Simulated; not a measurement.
# Zn2In4As4, r2SCANh: a self-consistent calculation at fixed positions

Program: an electronic-structure code (development build), plane waves with its own PAW datasets. The cell is a known structure type with other elements put in, at an estimated volume. It was generated, and needn't be a real material.

## Input

Lengths are in Å, energies in eV and positions fractional. Keys for the starting density, mixing and convergence are left out.

```yaml
crystal:
  lattice:
    - [4.009563, 0.0, 0.0]
    - [-2.004781, 3.472388, 0.0]
    - [0.0, 0.0, 17.278957]
  atoms:
    - { symbol: Zn, position: [0.0, 0.0, 0.0] }
    - { symbol: Zn, position: [0.0, 0.0, 0.5] }
    - { symbol: In, position: [0.6667, 0.3333, 0.17155] }
    - { symbol: In, position: [0.3334, 0.6667, 0.67155] }
    - { symbol: In, position: [0.6667, 0.3333, 0.32845] }
    - { symbol: In, position: [0.3333, 0.6666, 0.82845] }
    - { symbol: As, position: [0.3333, 0.6667, 0.10706] }
    - { symbol: As, position: [0.6666, 0.3333, 0.60706] }
    - { symbol: As, position: [0.3333, 0.6667, 0.39294] }
    - { symbol: As, position: [0.6667, 0.3334, 0.89294] }
kpoints:
  mp_grid: { grid: [3, 3, 1], shift: [0, 0, 0] }
magnetization:
  spin_polarized: false
scf:
  occupations: { method: fermi_dirac }
hamiltonian:
  pseudopotentials: { kind: paw }
  xc: r2scanh
basis:
  ecutwfc: 500
```

## Result

The hybrid ran on the mesh above. Its free energy and density were then corrected to a 5×5×1 mesh, by adding the change that an r2SCAN run showed between the two meshes.

- Free energy: -48553.9641 eV per cell, -4855.3964 eV per atom (its zero depends on the PAW datasets)
- Valence electrons: 136
- k-points at the start of the run: 4
- Spin: not polarised

Electrons near each atom are the smooth valence density's integral over a sphere (radii in Å: Zn 1.40, In 1.40, As 1.40). The spheres may overlap, only waves up to 11 Å⁻¹ are summed, and the values aren't ionic charges.

| Atom | Electrons |
|---|---|
| Zn 1 | 10.74 |
| Zn 2 | 10.74 |
| In 3 | 11.63 |
| In 4 | 11.63 |
| In 5 | 11.63 |
| In 6 | 11.63 |
| As 7 | 14.21 |
| As 8 | 14.21 |
| As 9 | 14.21 |
| As 10 | 14.21 |

Long-wave Fourier components of the smooth valence density, as its integral over the cell times exp(-iG·r), in electrons:

| h k l | d, Å | Re | Im |
|---|---|---|---|
| 0 0 2 | 8.639 | 8.90 | 0.00 |
| 0 0 4 | 4.320 | -39.3 | 0.00 |
| 1 0 0 | 3.472 | -21.1 | 0.00 |
| 0 1 0 | 3.472 | -21.1 | 0.00 |
| 1 -1 0 | 3.472 | -21.2 | 0.00 |
| 1 0 1 | 3.404 | 1.98 | -0.01 |
| 1 0 -1 | 3.404 | -1.97 | 0.01 |
| 0 1 1 | 3.404 | -1.98 | -0.01 |
| 0 1 -1 | 3.404 | 1.97 | 0.01 |
| 1 -1 1 | 3.404 | -1.97 | 0.02 |
| 1 -1 -1 | 3.404 | 1.97 | -0.02 |
| 1 0 2 | 3.222 | 21.6 | 0.01 |
| 1 0 -2 | 3.222 | 21.6 | -0.01 |
| 0 1 2 | 3.222 | 21.6 | -0.01 |

This state isn't known to be the ground state.
